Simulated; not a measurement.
# Th2Mg4, PBE with spin-orbit coupling: a self-consistent calculation at fixed positions

Program: an electronic-structure code (development build), plane waves with its own PAW datasets. The cell is strained, with displaced atoms. It was generated, and needn't be a real material.

## Input

Lengths are in Å, energies in eV and positions fractional. Keys for the starting density, mixing and convergence are left out.

```yaml
crystal:
  lattice:
    - [0.005388, 4.375162, 4.40289]
    - [4.387996, 0.015923, 4.392355]
    - [4.345477, 4.322107, 0.058442]
  atoms:
    - { symbol: Th, position: [0.994763, 0.993906, 0.996764] }
    - { symbol: Th, position: [0.235047, 0.252715, 0.285696] }
    - { symbol: Mg, position: [0.565612, 0.685989, 0.619621] }
    - { symbol: Mg, position: [0.159118, 0.586342, 0.663791] }
    - { symbol: Mg, position: [0.631361, 0.586377, 0.170044] }
    - { symbol: Mg, position: [0.686167, 0.104649, 0.602458] }
kpoints:
  mp_grid: { grid: [4, 4, 4], shift: [0.5, 0.0, 0.5] }
magnetization:
  noncollinear: true
  spin_orbit: true
scf:
  occupations: { method: fermi_dirac }
hamiltonian:
  pseudopotentials: { kind: paw_fr }
  xc: pbe
basis:
  ecutwfc: 420
```

## Result

- Free energy: -34308.6500 eV per cell, -5718.1083 eV per atom (its zero depends on the PAW datasets)
- Energy extrapolated to zero smearing: -34308.5391 eV per cell
- Valence electrons: 64
- k-points at the start of the run: 32
- Spin: spinor wavefunctions, with every site's spin moment under 0.01 μB

Electrons near each atom are the smooth valence density's integral over a sphere (radii in Å: Th 1.40, Mg 1.40). The spheres may overlap, only waves up to 11 Å⁻¹ are summed, and the values aren't ionic charges.

| Atom | Electrons |
|---|---|
| Th 1 | 8.44 |
| Th 2 | 8.46 |
| Mg 3 | 8.99 |
| Mg 4 | 8.96 |
| Mg 5 | 8.94 |
| Mg 6 | 8.97 |

Long-wave Fourier components of the smooth valence density, as its integral over the cell times exp(-iG·r), in electrons:

| h k l | d, Å | Re | Im |
|---|---|---|---|
| 1 1 1 | 5.062 | -5.74 | -0.92 |
| 1 0 0 | 5.054 | -3.95 | 2.98 |
| 0 1 0 | 5.038 | -3.69 | 4.11 |
| 0 0 1 | 4.973 | -7.51 | 3.55 |
| 1 1 0 | 4.368 | 3.45 | -0.16 |
| 0 1 1 | 4.364 | -4.55 | 2.24 |
| 1 0 1 | 4.340 | 7.62 | 0.89 |
| 1 2 1 | 3.104 | 8.16 | 3.70 |
| 2 1 1 | 3.103 | 8.14 | -3.82 |
| 1 -1 0 | 3.091 | 7.19 | 10.1 |
| 1 0 -1 | 3.070 | 6.32 | -1.90 |
| 1 1 2 | 3.064 | 7.10 | -1.82 |
| 0 1 -1 | 3.054 | 7.05 | -2.18 |
| 2 2 1 | 2.650 | 8.58 | -14.5 |

This state isn't known to be the ground state.
